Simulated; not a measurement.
# Hg2Li2Sn2, a composed functional: a self-consistent calculation at fixed positions

Program: an electronic-structure code (development build), plane waves with its own PAW datasets. The cell is a known structure type with other elements put in, at an estimated volume. It was generated, and needn't be a real material.

## Input

Lengths are in Å, energies in eV and positions fractional. Keys for the starting density, mixing and convergence are left out.

```yaml
crystal:
  lattice:
    - [4.390034, 0.0, 0.0]
    - [-2.195017, 3.801885, 0.0]
    - [0.0, 0.0, 8.777359]
  atoms:
    - { symbol: Hg, position: [0.3333, 0.6667, 0.25] }
    - { symbol: Hg, position: [0.6666, 0.3333, 0.75] }
    - { symbol: Li, position: [0.0, 0.0, 0.0] }
    - { symbol: Li, position: [0.0, 0.0, 0.5] }
    - { symbol: Sn, position: [0.3333, 0.6667, 0.75] }
    - { symbol: Sn, position: [0.6666, 0.3333, 0.25] }
kpoints:
  mp_grid: { grid: [5, 5, 2], shift: [0.0, 0.0, 0.0] }
magnetization:
  spin_polarized: false
scf:
  occupations: { method: fermi_dirac }
  lower_state_search: "off"
hamiltonian:
  pseudopotentials: { kind: paw }
  xc: { exchange: pbe, correlation: lyp }
basis:
  ecutwfc: 420
```

## Result

- Free energy: -40046.7244 eV per cell, -6674.4541 eV per atom (its zero depends on the PAW datasets)
- Energy extrapolated to zero smearing: -40046.6903 eV per cell
- Valence electrons: 74
- k-points at the start of the run: 18
- Spin: not polarised

Electrons near each atom are the smooth valence density's integral over a sphere (radii in Å: Hg 1.40, Li 1.40, Sn 1.40). The spheres may overlap, only waves up to 11 Å⁻¹ are summed, and the values aren't ionic charges.

| Atom | Electrons |
|---|---|
| Hg 1 | 18.91 |
| Hg 2 | 18.91 |
| Li 3 | 2.35 |
| Li 4 | 2.35 |
| Sn 5 | 12.54 |
| Sn 6 | 12.54 |

Long-wave Fourier components of the smooth valence density, as its integral over the cell times exp(-iG·r), in electrons:

| h k l | d, Å | Re | Im |
|---|---|---|---|
| 0 0 2 | 4.389 | -48.4 | 0.00 |
| 0 1 0 | 3.802 | -20.4 | 0.00 |
| 1 0 0 | 3.802 | -20.5 | -0.01 |
| 1 -1 0 | 3.802 | -20.5 | -0.01 |
| 0 1 1 | 3.489 | 8.27 | 0.00 |
| 0 1 -1 | 3.489 | -8.27 | 0.00 |
| 1 0 1 | 3.489 | -8.27 | 0.00 |
| 1 0 -1 | 3.489 | 8.27 | 0.00 |
| 1 -1 1 | 3.489 | 8.27 | 0.00 |
| 1 -1 -1 | 3.489 | -8.27 | 0.00 |
| 0 1 2 | 2.874 | 23.3 | 0.00 |
| 0 1 -2 | 2.874 | 23.3 | 0.00 |
| 1 0 2 | 2.874 | 23.3 | 0.01 |
| 1 0 -2 | 2.874 | 23.3 | 0.01 |

This state isn't known to be the ground state.
